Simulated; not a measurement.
# Ga6Tb2, PBE: a self-consistent calculation at fixed positions

Program: an electronic-structure code (development build), plane waves with its own PAW datasets. The cell matches entry 1523405 of the Crystallography Open Database, at 1.031 times its volume per atom.

## Input

Lengths are in Å, energies in eV and positions fractional. Keys for the starting density, mixing and convergence are left out.

```yaml
crystal:
  lattice:
    - [4.32939624, 0.0, 4.32939624]
    - [0.0, 4.32939624, 0.0]
    - [4.32939624, 0.0, -4.32939624]
  atoms:
    - { symbol: Ga, position: [0.25, 0.5, 0.75] }
    - { symbol: Ga, position: [0.75, 0.5, 0.25] }
    - { symbol: Ga, position: [0.0, 0.0, 0.5] }
    - { symbol: Ga, position: [0.5, 0.0, 0.0] }
    - { symbol: Ga, position: [0.25, 0.5, 0.25] }
    - { symbol: Ga, position: [0.75, 0.5, 0.75] }
    - { symbol: Tb, position: [0.0, 0.0, 0.0], spin: 6.0 }
    - { symbol: Tb, position: [0.5, 0.0, 0.5], spin: -6.0 }
kpoints:
  mp_grid: { grid: [3, 4, 3], shift: [0.5, 0.5, 0.5] }
magnetization:
  spin_polarized: true
scf:
  occupations: { method: gaussian, width: 0.1331 }
hamiltonian:
  pseudopotentials: { kind: paw }
  xc: pbe
basis:
  ecutwfc: 420
```

## Result

- Free energy: -42589.8018 eV per cell, -5323.7252 eV per atom (its zero depends on the PAW datasets)
- Energy extrapolated to zero smearing: -42589.7516 eV per cell
- Valence electrons: 116
- k-points at the start of the run: 18 (the crystal's symmetry wasn't imposed)
- Spin: collinear
- Total spin moment of the cell: about 0.0 μB

Electrons near each atom are the smooth valence density's integral over a sphere (radii in Å: Ga 1.40, Tb 1.40). The spheres may overlap, only waves up to 11 Å⁻¹ are summed, and the values aren't ionic charges. The spin moments are the program's own, from other spheres that don't overlap.

| Atom | Electrons | Spin moment, μB |
|---|---|---|
| Ga 1 | 11.93 | 0.00 |
| Ga 2 | 11.93 | 0.00 |
| Ga 3 | 11.93 | 0.00 |
| Ga 4 | 11.93 | 0.00 |
| Ga 5 | 11.93 | 0.00 |
| Ga 6 | 11.93 | 0.00 |
| Tb 7 | 16.84 | 5.90 |
| Tb 8 | 16.84 | -5.90 |

Long-wave Fourier components of the smooth valence density, as its integral over the cell times exp(-iG·r), in electrons:

| h k l | d, Å | Re | Im |
|---|---|---|---|
| 0 1 0 | 4.329 | 7.66 | 0.00 |
| 1 0 1 | 4.329 | 7.66 | 0.00 |
| 1 0 -1 | 4.329 | 7.66 | 0.00 |
| 0 0 2 | 3.061 | 4.91 | 0.00 |
| 1 1 1 | 3.061 | 4.90 | 0.00 |
| 1 1 -1 | 3.061 | 4.90 | 0.00 |
| 1 -1 1 | 3.061 | 4.90 | 0.00 |
| 1 -1 -1 | 3.061 | 4.90 | 0.00 |
| 2 0 0 | 3.061 | 4.91 | 0.00 |
| 0 1 2 | 2.500 | 68.2 | 0.00 |
| 0 1 -2 | 2.500 | 68.2 | 0.00 |
| 2 1 0 | 2.500 | 68.2 | 0.00 |
| 2 -1 0 | 2.500 | 68.2 | 0.00 |
| 0 2 0 | 2.165 | 60.9 | 0.00 |

This state isn't known to be the ground state. An open f shell has many self-consistent states, and a run often ends in a higher one.
